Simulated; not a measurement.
# Mo2O2N2, PBE: a self-consistent calculation at fixed positions

Program: an electronic-structure code (development build), plane waves with its own PAW datasets. The cell is a known structure type with other elements put in, at an estimated volume. It was generated, and needn't be a real material.

## Input

Lengths are in Å, energies in eV and positions fractional. Keys for the starting density, mixing and convergence are left out.

```yaml
crystal:
  lattice:
    - [2.834567, 0.0, 0.0]
    - [0.0, 2.834567, 0.0]
    - [0.0, 0.0, 7.17612]
  atoms:
    - { symbol: Mo, position: [0.0, 0.5, 0.9] }
    - { symbol: Mo, position: [0.5, 0.0, 0.1] }
    - { symbol: O, position: [0.0, 0.5, 0.335] }
    - { symbol: O, position: [0.5, 0.0, 0.665] }
    - { symbol: "N", position: [0.0, 0.5, 0.617] }
    - { symbol: "N", position: [0.5, 0.0, 0.383] }
kpoints:
  mp_grid: { grid: [6, 6, 3], shift: [0.0, 0.0, 0.0] }
magnetization:
  spin_polarized: false
scf:
  occupations: { method: gaussian, width: 0.2873 }
  lower_state_search: "off"
hamiltonian:
  pseudopotentials: { kind: paw }
  xc: pbe
basis:
  ecutwfc: 420
```

## Result

- Free energy: -11798.7378 eV per cell, -1966.4563 eV per atom (its zero depends on the PAW datasets)
- Energy extrapolated to zero smearing: -11798.6366 eV per cell
- Valence electrons: 50
- k-points at the start of the run: 20
- Spin: not polarised

Electrons near each atom are the smooth valence density's integral over a sphere (radii in Å: Mo 1.40, O 0.95, N 1.02). The spheres may overlap, only waves up to 11 Å⁻¹ are summed, and the values aren't ionic charges.

| Atom | Electrons |
|---|---|
| Mo 1 | 13.45 |
| Mo 2 | 13.45 |
| O 3 | 5.37 |
| O 4 | 5.37 |
| N 5 | 4.43 |
| N 6 | 4.43 |

Long-wave Fourier components of the smooth valence density, as its integral over the cell times exp(-iG·r), in electrons:

| h k l | d, Å | Re | Im |
|---|---|---|---|
| 0 0 1 | 7.176 | 7.54 | 0.00 |
| 0 0 2 | 3.588 | 2.07 | 0.00 |
| 0 1 1 | 2.636 | 0.00 | -4.94 |
| 0 1 -1 | 2.636 | 0.00 | 4.94 |
| 1 0 1 | 2.636 | 0.00 | 4.94 |
| 1 0 -1 | 2.636 | 0.00 | -4.94 |
| 0 0 3 | 2.392 | 6.80 | 0.00 |
| 0 1 2 | 2.224 | 0.00 | -11.2 |
| 0 1 -2 | 2.224 | 0.00 | 11.2 |
| 1 0 2 | 2.224 | 0.00 | 11.2 |
| 1 0 -2 | 2.224 | 0.00 | -11.2 |
| 1 1 0 | 2.004 | -18.7 | 0.00 |
| 1 -1 0 | 2.004 | -18.7 | 0.00 |
| 1 1 1 | 1.931 | -1.01 | 0.00 |

This state isn't known to be the ground state.
